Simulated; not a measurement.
# H3NiCa, r2SCAN: a self-consistent calculation at fixed positions

Program: an electronic-structure code (development build), plane waves with its own PAW datasets. The cell is a crystal's, with a point defect. It was generated, and needn't be a real material.

## Input

Lengths are in Å, energies in eV and positions fractional. Keys for the starting density, mixing and convergence are left out.

```yaml
crystal:
  lattice:
    - [3.665162, -0.006492, -0.034216]
    - [-0.006492, 3.65942, 0.036787]
    - [-0.034216, 0.036787, 3.618586]
  atoms:
    - { symbol: H, position: [0.505726, 0.011546, 0.004055] }
    - { symbol: H, position: [0.005794, 0.503555, 0.005417] }
    - { symbol: H, position: [0.989618, 0.00755, 0.499711] }
    - { symbol: Ni, position: [0.508334, 0.511457, 0.507057] }
    - { symbol: Ca, position: [0.013312, 0.997366, 0.998213] }
kpoints:
  mp_grid: { grid: [5, 5, 5], shift: [0.5, 0.5, 0.5] }
magnetization:
  spin_polarized: false
scf:
  occupations: { method: methfessel_paxton, width: 0.0204 }
  lower_state_search: "off"
hamiltonian:
  pseudopotentials: { kind: paw }
  xc: r2scan
basis:
  ecutwfc: 500
```

## Result

- Free energy: -7710.4387 eV per cell, -1542.0877 eV per atom (its zero depends on the PAW datasets)
- Energy extrapolated to zero smearing: -7710.4386 eV per cell
- Valence electrons: 31
- k-points at the start of the run: 63
- Spin: not polarised

Electrons near each atom are the smooth valence density's integral over a sphere (radii in Å: H 0.66, Ni 1.38, Ca 1.40). The spheres may overlap, only waves up to 11 Å⁻¹ are summed, and the values aren't ionic charges.

| Atom | Electrons |
|---|---|
| H 1 | 0.69 |
| H 2 | 0.69 |
| H 3 | 0.69 |
| Ni 4 | 16.94 |
| Ca 5 | 9.21 |

Long-wave Fourier components of the smooth valence density, as its integral over the cell times exp(-iG·r), in electrons:

| h k l | d, Å | Re | Im |
|---|---|---|---|
| 1 0 0 | 3.665 | -7.26 | 0.29 |
| 0 1 0 | 3.659 | -7.23 | 1.08 |
| 0 0 1 | 3.618 | -7.25 | 0.67 |
| 1 0 -1 | 2.599 | 16.9 | -0.61 |
| 0 1 1 | 2.599 | 16.8 | -1.33 |
| 1 -1 0 | 2.594 | 16.9 | -0.18 |
| 1 1 0 | 2.585 | 16.8 | -1.77 |
| 1 0 1 | 2.551 | 16.6 | -1.62 |
| 0 1 -1 | 2.547 | 16.7 | -0.33 |
| 1 -1 -1 | 2.136 | -8.79 | -1.26 |
| 1 1 1 | 2.104 | -8.54 | 1.74 |
| 1 1 -1 | 2.102 | -8.67 | 0.62 |
| 1 -1 1 | 2.081 | -8.64 | -0.11 |
| 2 0 0 | 1.832 | 14.2 | -1.58 |

This state isn't known to be the ground state.
